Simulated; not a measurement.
# HoFe5, PBEsol: a self-consistent calculation at fixed positions

Program: an electronic-structure code (development build), plane waves with its own PAW datasets. The cell is strained, with displaced atoms. It was generated, and needn't be a real material.

## Input

Lengths are in Å, energies in eV and positions fractional. Keys for the starting density, mixing and convergence are left out.

```yaml
crystal:
  lattice:
    - [2.388729, 4.143629, -0.015739]
    - [-2.38393, 4.140859, -0.001168]
    - [-0.012292, -0.008235, 4.017027]
  atoms:
    - { symbol: Ho, position: [0.015413, 0.994123, 0.998414] }
    - { symbol: Fe, position: [0.34313, 0.332813, 0.98481] }
    - { symbol: Fe, position: [0.678168, 0.660708, 0.004373] }
    - { symbol: Fe, position: [0.485074, 0.497044, 0.492988] }
    - { symbol: Fe, position: [0.512204, 0.021387, 0.512801] }
    - { symbol: Fe, position: [0.998115, 0.490222, 0.4957] }
kpoints:
  mp_grid: { grid: [4, 4, 5], shift: [0.0, 0.0, 0.5] }
magnetization:
  spin_polarized: false
scf:
  occupations: { method: fermi_dirac, width: 0.0646 }
  lower_state_search: "off"
hamiltonian:
  pseudopotentials: { kind: paw }
  xc: pbesol
basis:
  ecutwfc: 420
```

## Result

- Free energy: -33448.6396 eV per cell, -5574.7733 eV per atom (its zero depends on the PAW datasets)
- Energy extrapolated to zero smearing: -33448.4169 eV per cell
- Valence electrons: 101
- k-points at the start of the run: 42
- Spin: not polarised

Electrons near each atom are the smooth valence density's integral over a sphere (radii in Å: Ho 1.40, Fe 1.40). The spheres may overlap, only waves up to 11 Å⁻¹ are summed, and the values aren't ionic charges.

| Atom | Electrons |
|---|---|
| Ho 1 | 19.18 |
| Fe 2 | 16.17 |
| Fe 3 | 16.02 |
| Fe 4 | 16.21 |
| Fe 5 | 16.20 |
| Fe 6 | 16.15 |

Long-wave Fourier components of the smooth valence density, as its integral over the cell times exp(-iG·r), in electrons:

| h k l | d, Å | Re | Im |
|---|---|---|---|
| 1 1 0 | 4.142 | -9.73 | 2.94 |
| 1 0 0 | 4.138 | -10.1 | -0.78 |
| 0 1 0 | 4.133 | -10.7 | -2.53 |
| 0 0 1 | 4.017 | 2.95 | 1.18 |
| 1 0 -1 | 2.893 | 12.1 | 0.61 |
| 1 1 -1 | 2.890 | 14.6 | -1.86 |
| 0 1 1 | 2.885 | 14.3 | 4.15 |
| 1 1 1 | 2.878 | 11.8 | -4.36 |
| 0 1 -1 | 2.876 | 11.7 | 1.25 |
| 1 0 1 | 2.872 | 14.2 | -1.46 |
| 2 1 0 | 2.391 | 20.6 | -9.60 |
| 1 2 0 | 2.389 | 21.6 | 2.55 |
| 1 -1 0 | 2.386 | 20.8 | -2.61 |
| 2 2 0 | 2.071 | 25.5 | -0.66 |

This state isn't known to be the ground state.
